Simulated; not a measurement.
# Li2Ta2O5, LDA: a self-consistent calculation at fixed positions

Program: an electronic-structure code (development build), plane waves with its own PAW datasets. The cell is a crystal's, with a point defect. It was generated, and needn't be a real material.

## Input

Lengths are in Å, energies in eV and positions fractional. Keys for the starting density, mixing and convergence are left out.

```yaml
crystal:
  lattice:
    - [5.320436, -0.05417, -0.004832]
    - [-2.707131, 4.642113, 0.020668]
    - [0.026969, -3.057895, 4.670356]
  atoms:
    - { symbol: Li, position: [0.276637, 0.562764, 0.85675] }
    - { symbol: Li, position: [0.782778, 0.569978, 0.373832] }
    - { symbol: Ta, position: [0.014538, 0.011215, 0.00386] }
    - { symbol: Ta, position: [0.516808, 0.004959, 0.525551] }
    - { symbol: O, position: [0.107163, 0.487519, 0.197887] }
    - { symbol: O, position: [0.728141, 0.833299, 0.223315] }
    - { symbol: O, position: [0.357825, 0.097636, 0.221206] }
    - { symbol: O, position: [0.245452, 0.096775, 0.73028] }
    - { symbol: O, position: [0.645011, 0.870196, 0.721677] }
kpoints:
  mp_grid: { grid: [4, 5, 4], shift: [0.0, 0.5, 0.5] }
magnetization:
  spin_polarized: false
scf:
  occupations: { method: gaussian, width: 0.1667 }
  lower_state_search: "off"
hamiltonian:
  pseudopotentials: { kind: paw }
  xc: lda
total_charge: -2
basis:
  ecutwfc: 420
```

## Result

- Free energy: -22533.2829 eV per cell, -2503.6981 eV per atom (its zero depends on the PAW datasets)
- Energy extrapolated to zero smearing: -22533.2420 eV per cell
- Valence electrons: 64
- k-points at the start of the run: 40
- Spin: not polarised

Electrons near each atom are the smooth valence density's integral over a sphere (radii in Å: Li 1.40, Ta 1.40, O 0.95). The spheres may overlap, only waves up to 11 Å⁻¹ are summed, and the values aren't ionic charges.

| Atom | Electrons |
|---|---|
| Li 1 | 2.90 |
| Li 2 | 3.17 |
| Ta 3 | 11.88 |
| Ta 4 | 11.84 |
| O 5 | 5.71 |
| O 6 | 5.72 |
| O 7 | 5.75 |
| O 8 | 5.79 |
| O 9 | 5.83 |

Long-wave Fourier components of the smooth valence density, as its integral over the cell times exp(-iG·r), in electrons:

| h k l | d, Å | Re | Im |
|---|---|---|---|
| 0 0 1 | 4.682 | 1.87 | -3.55 |
| 1 -1 0 | 4.421 | 3.86 | 2.89 |
| 0 1 -1 | 4.373 | -1.84 | -7.63 |
| 1 0 0 | 4.348 | -2.76 | -2.98 |
| 0 1 0 | 3.871 | 21.7 | 2.71 |
| 1 -1 1 | 3.867 | 12.3 | 3.59 |
| 1 0 -1 | 3.825 | 14.9 | -0.50 |
| 1 -1 -1 | 2.810 | 12.7 | 0.76 |
| 1 0 1 | 2.788 | 13.9 | -8.31 |
| 0 1 -2 | 2.784 | 4.92 | 4.32 |
| 1 -2 1 | 2.687 | 6.58 | -4.73 |
| 2 -1 0 | 2.660 | 1.15 | 3.63 |
| 1 1 -1 | 2.640 | 7.34 | -3.57 |
| 0 1 1 | 2.408 | -0.78 | 4.24 |

This state isn't known to be the ground state.
